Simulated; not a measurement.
# SrEu2TiO5, PBE +U: a self-consistent calculation at fixed positions

Program: an electronic-structure code (development build), plane waves with its own PAW datasets. The cell is a known structure type with other elements put in, at an estimated volume. It was generated, and needn't be a real material.

## Input

Lengths are in Å, energies in eV and positions fractional. Keys for the starting density, mixing and convergence are left out.

```yaml
crystal:
  lattice:
    - [0.0, 5.88230634, 0.0]
    - [3.81985721, 0.0, 0.0]
    - [1.9099286, 2.94115267, -5.78358936]
  atoms:
    - { symbol: Sr, position: [0.0, 0.0, 0.0], spin: 0.0 }
    - { symbol: Eu, position: [0.7027, 0.2027, 0.5946], spin: 7.0 }
    - { symbol: Eu, position: [0.2973, 0.7973, 0.4054], spin: 7.0 }
    - { symbol: Ti, position: [0.5, 0.5, 0.0], spin: 1.0 }
    - { symbol: O, position: [0.112, 0.354, 0.292], spin: 0.0 }
    - { symbol: O, position: [0.596, 0.354, 0.292], spin: 0.0 }
    - { symbol: O, position: [0.888, 0.646, 0.708], spin: 0.0 }
    - { symbol: O, position: [0.404, 0.646, 0.708], spin: 0.0 }
    - { symbol: O, position: [0.5, 0.0, 0.0], spin: 0.0 }
kpoints:
  mp_grid: { grid: [4, 5, 3], shift: [0.5, 0.0, 0.0] }
magnetization:
  spin_polarized: true
scf:
  occupations: { method: fermi_dirac }
hamiltonian:
  pseudopotentials: { kind: paw }
  xc: pbe
  hubbard:
    projectors: all-electron-ortho-atomic
    sites:
      - { species: Eu, l: f, u_eff: 4.13 }
      - { species: Ti, l: d, u_eff: 1.47 }
      - { species: O, l: p, u_eff: 0.0 }
    v: [{ species: [Eu, O], l: [f, p], v: 0.74, r_cut: 2.78 }]
basis:
  ecutwfc: 420
```

## Result

- Free energy: -26424.5601 eV per cell, -2936.0622 eV per atom (its zero depends on the PAW datasets)
- Energy extrapolated to zero smearing: -26424.5045 eV per cell
- Valence electrons: 86
- k-points at the start of the run: 30
- Spin: collinear
- Total spin moment of the cell: about 14.0 μB

Electrons near each atom are the smooth valence density's integral over a sphere (radii in Å: Sr 1.40, Eu 1.40, Ti 1.40, O 0.95). The spheres may overlap, only waves up to 11 Å⁻¹ are summed, and the values aren't ionic charges. The spin moments are the program's own, from other spheres that don't overlap.

| Atom | Electrons | Spin moment, μB |
|---|---|---|
| Sr 1 | 7.96 | 0.01 |
| Eu 2 | 15.00 | 6.31 |
| Eu 3 | 15.00 | 6.31 |
| Ti 4 | 11.52 | 0.55 |
| O 5 | 5.65 | -0.04 |
| O 6 | 5.65 | -0.04 |
| O 7 | 5.65 | -0.04 |
| O 8 | 5.65 | -0.04 |
| O 9 | 5.84 | -0.03 |

Long-wave Fourier components of the smooth valence density, as its integral over the cell times exp(-iG·r), in electrons:

| h k l | d, Å | Re | Im |
|---|---|---|---|
| 0 0 1 | 5.784 | -5.98 | 0.00 |
| 1 0 0 | 5.243 | -16.8 | 0.00 |
| 1 0 1 | 5.243 | -16.8 | 0.00 |
| 0 1 0 | 3.627 | -3.37 | 0.00 |
| 0 1 1 | 3.627 | -3.37 | 0.00 |
| 1 0 2 | 3.225 | 9.75 | 0.00 |
| 1 0 -1 | 3.225 | 9.75 | 0.00 |
| 1 -1 0 | 3.204 | -11.9 | 0.00 |
| 1 1 1 | 3.204 | -11.9 | 0.00 |
| 2 0 1 | 2.941 | 17.3 | 0.00 |
| 0 0 2 | 2.892 | 7.43 | 0.00 |
| 1 -1 1 | 2.802 | 21.8 | 0.00 |
| 1 -1 -1 | 2.802 | 21.8 | 0.00 |
| 1 1 0 | 2.802 | 21.8 | 0.00 |

This state isn't known to be the ground state.
